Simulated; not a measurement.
# Ag2Se2K2, HSE06: a self-consistent calculation at fixed positions

Program: an electronic-structure code (development build), plane waves with its own PAW datasets. The cell matches entry 1509424 of the Crystallography Open Database, at 1.044 times its volume per atom.

## Input

Lengths are in Å, energies in eV and positions fractional. Keys for the starting density, mixing and convergence are left out.

```yaml
crystal:
  lattice:
    - [4.585997, 0.0, 0.0]
    - [0.0, 4.585997, 0.0]
    - [0.0, 0.0, 7.700822]
  atoms:
    - { symbol: Ag, position: [0.0, 0.0, 0.0] }
    - { symbol: Ag, position: [0.5, 0.5, 0.0] }
    - { symbol: Se, position: [0.0, 0.5, 0.2158] }
    - { symbol: Se, position: [0.5, 0.0, 0.7842] }
    - { symbol: K, position: [0.0, 0.5, 0.6579] }
    - { symbol: K, position: [0.5, 0.0, 0.3421] }
kpoints:
  mp_grid: { grid: [2, 2, 1], shift: [0, 0, 0] }
magnetization:
  spin_polarized: false
scf:
  occupations: { method: fermi_dirac }
hamiltonian:
  pseudopotentials: { kind: paw }
  xc: hse06
basis:
  ecutwfc: 420
```

## Result

The hybrid ran on the mesh above. Its free energy and density were then corrected to a 4×4×3 mesh, by adding the change that a PBE run showed between the two meshes.

- Free energy: -29210.5823 eV per cell, -4868.4304 eV per atom (its zero depends on the PAW datasets)
- Valence electrons: 88
- k-points at the start of the run: 3
- Spin: not polarised

Electrons near each atom are the smooth valence density's integral over a sphere (radii in Å: Ag 1.40, Se 1.40, K 1.40). The spheres may overlap, only waves up to 11 Å⁻¹ are summed, and the values aren't ionic charges.

| Atom | Electrons |
|---|---|
| Ag 1 | 17.96 |
| Ag 2 | 17.96 |
| Se 3 | 15.00 |
| Se 4 | 15.00 |
| K 5 | 7.83 |
| K 6 | 7.83 |

Long-wave Fourier components of the smooth valence density, as the integral over the cell of the density times exp(-iG·r), in electrons:

| h k l | d, Å | Re | Im |
|---|---|---|---|
| 0 0 1 | 7.701 | 33.2 | 0.00 |
| 0 1 1 | 3.940 | 0.00 | 14.6 |
| 0 1 -1 | 3.940 | 0.00 | -14.6 |
| 1 0 1 | 3.940 | 0.00 | -14.6 |
| 1 0 -1 | 3.940 | 0.00 | 14.6 |
| 0 0 2 | 3.850 | 1.39 | 0.00 |
| 1 1 0 | 3.243 | -7.00 | 0.00 |
| 1 -1 0 | 3.243 | -7.00 | 0.00 |
| 1 1 1 | 2.989 | 26.3 | 0.00 |
| 1 1 -1 | 2.989 | 26.3 | 0.00 |
| 1 -1 1 | 2.989 | 26.3 | 0.00 |
| 1 -1 -1 | 2.989 | 26.3 | 0.00 |
| 0 1 2 | 2.949 | 0.00 | 18.0 |
| 0 1 -2 | 2.949 | 0.00 | -18.0 |

This state isn't known to be the ground state.
